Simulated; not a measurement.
# Ni2Ag2O4, RPBE with spin-orbit coupling: a self-consistent calculation at fixed positions

Program: an electronic-structure code (development build), plane waves with its own PAW datasets. The cell matches entry 1509486 of the Crystallography Open Database, at 0.991 times its volume per atom.

## Input

Lengths are in Å, energies in eV and positions fractional. Keys for the starting density, mixing and convergence are left out.

```yaml
crystal:
  lattice:
    - [1.46520563, -0.84593066, 12.2108712]
    - [-1.46520563, 0.84594064, 6.1054356]
    - [1.46520563, 2.53781194, 0.0]
  atoms:
    - { symbol: Ni, position: [0.0, 0.5, 0.5], spin: 2, spin_axis: [0.5, 0.86603, 0.0] }
    - { symbol: Ni, position: [0.5, 0.5, 0.0], spin: 2, spin_axis: [0.5, 0.86603, 0.0] }
    - { symbol: Ag, position: [0.0, 0.0, 0.0] }
    - { symbol: Ag, position: [0.5, 0.0, 0.5] }
    - { symbol: O, position: [0.1155, 0.1155, 0.0] }
    - { symbol: O, position: [0.6155, 0.1155, 0.5] }
    - { symbol: O, position: [0.3845, 0.8845, 0.5] }
    - { symbol: O, position: [0.8845, 0.8845, 0.0] }
kpoints:
  mp_grid: { grid: [4, 7, 6], shift: [0.0, 0.5, 0.0] }
magnetization:
  noncollinear: true
  spin_orbit: true
scf:
  occupations: { method: methfessel_paxton, width: 0.0182 }
hamiltonian:
  pseudopotentials: { kind: paw_fr }
  xc: rpbe
basis:
  ecutwfc: 420
```

## Result

- Free energy: -29163.0760 eV per cell, -3645.3845 eV per atom (its zero depends on the PAW datasets)
- Energy extrapolated to zero smearing: -29163.0760 eV per cell
- Valence electrons: 98
- k-points at the start of the run: 86
- Spin: spinor wavefunctions
- Total spin moment of the cell: about (0.9, 1.6, 0.0) μB

Electrons near each atom are the smooth valence density's integral over a sphere (radii in Å: Ni 1.38, Ag 1.40, O 0.95). The spheres may overlap, only waves up to 11 Å⁻¹ are summed, and the values aren't ionic charges. The spin moments are the program's own, under a smooth weight round each atom that overlaps its neighbours', so an atom can show some of a neighbour's spin and they needn't add up to the total.

| Atom | Electrons | Spin moment (x, y, z), μB |
|---|---|---|
| Ni 1 | 18.54 | 0.36, 0.62, 0.00 |
| Ni 2 | 18.54 | 0.36, 0.62, 0.00 |
| Ag 3 | 18.10 | 0.01, 0.02, 0.00 |
| Ag 4 | 18.10 | 0.01, 0.02, 0.00 |
| O 5 | 5.66 | 0.08, 0.14, 0.00 |
| O 6 | 5.66 | 0.08, 0.14, 0.00 |
| O 7 | 5.66 | 0.08, 0.14, 0.00 |
| O 8 | 5.66 | 0.08, 0.14, 0.00 |

Long-wave Fourier components of the smooth valence density, as its integral over the cell times exp(-iG·r), in electrons:

| h k l | d, Å | Re | Im |
|---|---|---|---|
| 2 1 0 | 6.105 | -11.9 | 0.00 |
| 4 2 0 | 3.053 | 46.5 | 0.00 |
| 1 0 -1 | 2.514 | 8.76 | 0.00 |
| 0 1 0 | 2.514 | 8.76 | 0.00 |
| 1 0 1 | 2.514 | 8.76 | 0.00 |
| 1 1 1 | 2.446 | 47.1 | 0.00 |
| 1 1 -1 | 2.446 | 47.1 | 0.00 |
| 2 0 0 | 2.446 | 47.1 | 0.00 |
| 2 2 0 | 2.220 | 28.5 | 0.00 |
| 3 1 1 | 2.220 | 28.5 | 0.00 |
| 3 1 -1 | 2.220 | 28.5 | 0.00 |
| 3 2 1 | 2.086 | -15.0 | 0.00 |
| 4 1 0 | 2.086 | -15.0 | 0.00 |
| 3 2 -1 | 2.086 | -15.0 | 0.00 |

This state isn't known to be the ground state.
